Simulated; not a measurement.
# Rh2La2In4, a composed functional: a self-consistent calculation at fixed positions

Program: an electronic-structure code (development build), plane waves with its own PAW datasets. The cell is strained, with displaced atoms. It was generated, and needn't be a real material.

## Input

Lengths are in Å, energies in eV and positions fractional. Keys for the starting density, mixing and convergence are left out.

```yaml
crystal:
  lattice:
    - [4.53376, 0.025832, 0.041864]
    - [2.237322, -5.055512, 0.044967]
    - [-0.074265, 0.037264, -7.976266]
  atoms:
    - { symbol: Rh, position: [0.780121, 0.435096, 0.744431] }
    - { symbol: Rh, position: [0.222098, 0.571486, 0.235222] }
    - { symbol: La, position: [0.026286, 0.88568, 0.760996] }
    - { symbol: La, position: [0.931337, 0.137766, 0.258533] }
    - { symbol: In, position: [0.330938, 0.287729, 0.934261] }
    - { symbol: In, position: [0.610323, 0.694491, 0.457012] }
    - { symbol: In, position: [0.604575, 0.739211, 0.070421] }
    - { symbol: In, position: [0.355776, 0.317122, 0.562529] }
kpoints:
  mp_grid: { grid: [4, 4, 3], shift: [0.0, 0.5, 0.0] }
magnetization:
  spin_polarized: false
scf:
  occupations: { method: fermi_dirac, width: 0.0822 }
  lower_state_search: "off"
hamiltonian:
  pseudopotentials: { kind: paw }
  xc: { exchange: { pbe: 0.69, slater: 0.31 }, correlation: lyp }
basis:
  ecutwfc: 420
```

## Result

- Free energy: -47170.9498 eV per cell, -5896.3687 eV per atom (its zero depends on the PAW datasets)
- Energy extrapolated to zero smearing: -47170.8975 eV per cell
- Valence electrons: 108
- k-points at the start of the run: 24
- Spin: not polarised

Electrons near each atom are the smooth valence density's integral over a sphere (radii in Å: Rh 1.40, La 1.40, In 1.40). The spheres may overlap, only waves up to 11 Å⁻¹ are summed, and the values aren't ionic charges.

| Atom | Electrons |
|---|---|
| Rh 1 | 16.38 |
| Rh 2 | 16.33 |
| La 3 | 8.30 |
| La 4 | 8.27 |
| In 5 | 11.63 |
| In 6 | 11.64 |
| In 7 | 11.62 |
| In 8 | 11.64 |

Long-wave Fourier components of the smooth valence density, as its integral over the cell times exp(-iG·r), in electrons:

| h k l | d, Å | Re | Im |
|---|---|---|---|
| 0 0 1 | 7.975 | 0.27 | 1.11 |
| 0 1 0 | 5.068 | -26.9 | 0.34 |
| 0 1 -1 | 4.296 | -12.3 | 1.68 |
| 0 1 1 | 4.259 | 19.5 | -0.07 |
| 1 0 0 | 4.156 | -8.92 | -2.39 |
| 1 1 0 | 4.120 | -2.69 | -1.52 |
| 0 0 2 | 3.987 | -10.9 | -4.02 |
| 1 0 -1 | 3.706 | 13.3 | -4.61 |
| 1 1 -1 | 3.692 | -11.7 | 3.78 |
| 1 0 1 | 3.666 | -10.2 | -1.36 |
| 1 1 1 | 3.630 | 4.84 | -0.74 |
| 0 1 -2 | 3.148 | 4.59 | -2.14 |
| 0 1 2 | 3.119 | 11.3 | 4.42 |
| 1 0 -2 | 2.896 | -25.4 | -5.20 |

This state isn't known to be the ground state.
